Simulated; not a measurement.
# In2Ge2Ca, r2SCAN with spin-orbit coupling: a self-consistent calculation at fixed positions

Program: an electronic-structure code (development build), plane waves with its own PAW datasets. The cell is a known structure type with other elements put in, at an estimated volume. It was generated, and needn't be a real material.

## Input

Lengths are in Å, energies in eV and positions fractional. Keys for the starting density, mixing and convergence are left out.

```yaml
crystal:
  lattice:
    - [0.0, 4.516095, 0.0]
    - [4.516095, 0.0, 0.0]
    - [2.258047, 2.258047, -5.699875]
  atoms:
    - { symbol: In, position: [0.75, 0.25, 0.5] }
    - { symbol: In, position: [0.25, 0.75, 0.5] }
    - { symbol: Ge, position: [0.389, 0.389, 0.222] }
    - { symbol: Ge, position: [0.611, 0.611, 0.778] }
    - { symbol: Ca, position: [0.0, 0.0, 0.0] }
kpoints:
  mp_grid: { grid: [4, 4, 3], shift: [0.5, 0.5, 0.5] }
magnetization:
  noncollinear: true
  spin_orbit: true
scf:
  occupations: { method: fermi_dirac, width: 0.0138 }
hamiltonian:
  pseudopotentials: { kind: paw_fr }
  xc: r2scan
basis:
  ecutwfc: 500
```

## Result

- Free energy: -21626.4619 eV per cell, -4325.2924 eV per atom (its zero depends on the PAW datasets)
- Energy extrapolated to zero smearing: -21626.4609 eV per cell
- Valence electrons: 64
- k-points at the start of the run: 16
- Spin: spinor wavefunctions, with every site's spin moment under 0.01 μB

Electrons near each atom are the smooth valence density's integral over a sphere (radii in Å: In 1.40, Ge 1.40, Ca 1.40). The spheres may overlap, only waves up to 11 Å⁻¹ are summed, and the values aren't ionic charges.

| Atom | Electrons |
|---|---|
| In 1 | 11.58 |
| In 2 | 11.58 |
| Ge 3 | 13.03 |
| Ge 4 | 13.03 |
| Ca 5 | 8.30 |

Long-wave Fourier components of the smooth valence density, as its integral over the cell times exp(-iG·r), in electrons:

| h k l | d, Å | Re | Im |
|---|---|---|---|
| 0 0 1 | 5.700 | -9.41 | 0.00 |
| 0 1 1 | 4.199 | -10.5 | 0.00 |
| 0 1 0 | 4.199 | -10.5 | 0.00 |
| 1 0 0 | 4.199 | -10.5 | 0.00 |
| 1 0 1 | 4.199 | -10.5 | 0.00 |
| 1 1 1 | 3.193 | 9.90 | 0.00 |
| 1 -1 0 | 3.193 | 9.89 | 0.00 |
| 0 1 2 | 2.908 | 14.9 | 0.00 |
| 0 1 -1 | 2.908 | 14.9 | 0.00 |
| 1 0 2 | 2.908 | 14.9 | 0.00 |
| 1 0 -1 | 2.908 | 14.9 | 0.00 |
| 0 0 2 | 2.850 | 1.99 | 0.00 |
| 1 -1 -1 | 2.786 | 22.6 | 0.00 |
| 1 1 0 | 2.786 | 22.6 | 0.00 |

This state isn't known to be the ground state.
